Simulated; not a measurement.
# SrS, PBE: a self-consistent calculation at fixed positions

Program: an electronic-structure code (development build), plane waves with its own PAW datasets. The cell is a known structure type with other elements put in, then strained and with its atoms displaced. It was generated, and needn't be a real material.

## Input

Lengths are in Å, energies in eV and positions fractional. Keys for the starting density, mixing and convergence are left out.

```yaml
crystal:
  lattice:
    - [0.03148, 2.836476, 2.836171]
    - [2.895864, 0.023689, 2.843962]
    - [2.893324, 2.841727, 0.026229]
  atoms:
    - { symbol: Sr, position: [0.01008, 0.013465, 0.994988] }
    - { symbol: S, position: [0.501531, 0.496189, 0.505313] }
kpoints:
  mp_grid: { grid: [6, 6, 6], shift: [0.0, 0.5, 0.0] }
magnetization:
  spin_polarized: false
scf:
  occupations: { method: fermi_dirac, width: 0.1086 }
  lower_state_search: "off"
hamiltonian:
  pseudopotentials: { kind: paw }
  xc: pbe
basis:
  ecutwfc: 420
```

## Result

- Free energy: -4450.2453 eV per cell, -2225.1227 eV per atom (its zero depends on the PAW datasets)
- Energy extrapolated to zero smearing: -4450.2453 eV per cell
- Valence electrons: 16
- k-points at the start of the run: 108
- Spin: not polarised

Electrons near each atom are the smooth valence density's integral over a sphere (radii in Å: Sr 1.40, S 1.32). The spheres may overlap, only waves up to 11 Å⁻¹ are summed, and the values aren't ionic charges.

| Atom | Electrons |
|---|---|
| Sr 1 | 8.19 |
| S 2 | 5.50 |

Long-wave Fourier components of the smooth valence density, as the integral over the cell of the density times exp(-iG·r), in electrons:

| h k l | d, Å | Re | Im |
|---|---|---|---|
| 1 1 1 | 3.315 | 1.98 | -0.55 |
| 0 1 0 | 3.279 | 1.99 | -0.52 |
| 0 0 1 | 3.275 | 2.01 | 0.27 |
| 1 0 0 | 3.267 | 2.00 | -0.30 |
| 0 1 1 | 2.879 | 7.00 | -0.26 |
| 1 0 1 | 2.827 | 6.79 | -0.24 |
| 1 1 0 | 2.827 | 6.74 | -0.59 |
| 1 2 1 | 2.029 | 3.18 | -0.47 |
| 1 1 2 | 2.027 | 3.21 | -0.25 |
| 1 -1 0 | 2.007 | 3.12 | 0.02 |
| 2 1 1 | 2.005 | 3.07 | -0.43 |
| 1 0 -1 | 2.005 | 3.10 | -0.20 |
| 0 1 -1 | 1.992 | 3.02 | -0.22 |
| 1 2 2 | 1.742 | 1.24 | -0.26 |

This state isn't known to be the ground state.
